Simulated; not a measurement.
# F6CuMg, r2SCAN +U: a self-consistent calculation at fixed positions

Program: an electronic-structure code (development build), plane waves with its own PAW datasets. The cell is a known structure type with other elements put in, then strained and with its atoms displaced. It was generated, and needn't be a real material.

## Input

Lengths are in Å, energies in eV and positions fractional. Keys for the starting density, mixing and convergence are left out.

```yaml
crystal:
  lattice:
    - [2.555623, 4.425728, 0.001025]
    - [-2.554895, 4.425308, -0.001384]
    - [-2.552974, 1.474773, 4.587994]
  atoms:
    - { symbol: F, position: [0.397545, 0.537586, 0.275511] }
    - { symbol: F, position: [0.994636, 0.190691, 0.251511] }
    - { symbol: F, position: [0.780335, 0.784876, 0.23972] }
    - { symbol: F, position: [0.574307, 0.458227, 0.736945] }
    - { symbol: F, position: [0.94013, 0.837966, 0.748707] }
    - { symbol: F, position: [0.168896, 0.258102, 0.725053] }
    - { symbol: Cu, position: [0.499338, 0.001642, 0.479887] }
    - { symbol: Mg, position: [0.999361, 0.982711, 0.995692] }
kpoints:
  mp_grid: { grid: [4, 5, 4], shift: [0.5, 0.0, 0.0] }
magnetization:
  spin_polarized: true
scf:
  occupations: { method: gaussian, width: 0.0103 }
hamiltonian:
  pseudopotentials: { kind: paw }
  xc: r2scan
  hubbard:
    projectors: all-electron-ortho-atomic
    sites: [{ species: Cu, l: d, u_eff: 6.27 }]
total_charge: 1
basis:
  ecutwfc: 500
```

## Result

- Free energy: -13411.7008 eV per cell, -1676.4626 eV per atom (its zero depends on the PAW datasets)
- Energy extrapolated to zero smearing: -13411.7008 eV per cell
- Valence electrons: 70
- k-points at the start of the run: 40
- Spin: collinear
- Total spin moment of the cell: about 4.0 μB

Electrons near each atom are the smooth valence density's integral over a sphere (radii in Å: F 0.96, Cu 1.40, Mg 1.40). The spheres may overlap, only waves up to 11 Å⁻¹ are summed, and the values aren't ionic charges. The spin moments are the program's own, from other spheres that don't overlap.

| Atom | Electrons | Spin moment, μB |
|---|---|---|
| F 1 | 6.55 | 0.41 |
| F 2 | 6.43 | 0.60 |
| F 3 | 6.53 | 0.43 |
| F 4 | 6.46 | 0.55 |
| F 5 | 6.55 | 0.40 |
| F 6 | 6.44 | 0.59 |
| Cu 7 | 17.51 | 0.92 |
| Mg 8 | 9.78 | 0.00 |

Eigenvalues of the Hubbard occupation matrices (spin up; spin down):

- Cu 7 3d: 0.99 0.99 0.99 0.99 0.99; 0.08 0.99 0.99 0.99 0.99

Long-wave Fourier components of the smooth valence density, as its integral over the cell times exp(-iG·r), in electrons:

| h k l | d, Å | Re | Im |
|---|---|---|---|
| 0 0 1 | 4.589 | -10.2 | -1.86 |
| 1 0 0 | 4.215 | -2.32 | 2.24 |
| 1 1 0 | 4.213 | -4.00 | 2.46 |
| 0 1 1 | 4.212 | -2.28 | -0.10 |
| 0 1 0 | 3.724 | 17.8 | 0.04 |
| 1 1 1 | 3.723 | 19.1 | 2.51 |
| 1 0 -1 | 3.722 | 20.8 | -1.37 |
| 1 0 1 | 2.718 | 23.4 | 4.05 |
| 1 1 -1 | 2.717 | 22.1 | -0.37 |
| 0 1 2 | 2.716 | 22.8 | 3.89 |
| 2 1 0 | 2.555 | 7.97 | -1.33 |
| 1 -1 -1 | 2.555 | 6.59 | -5.09 |
| 1 2 1 | 2.555 | 5.47 | 3.02 |
| 0 1 -1 | 2.339 | -8.18 | 3.65 |

This state isn't known to be the ground state.
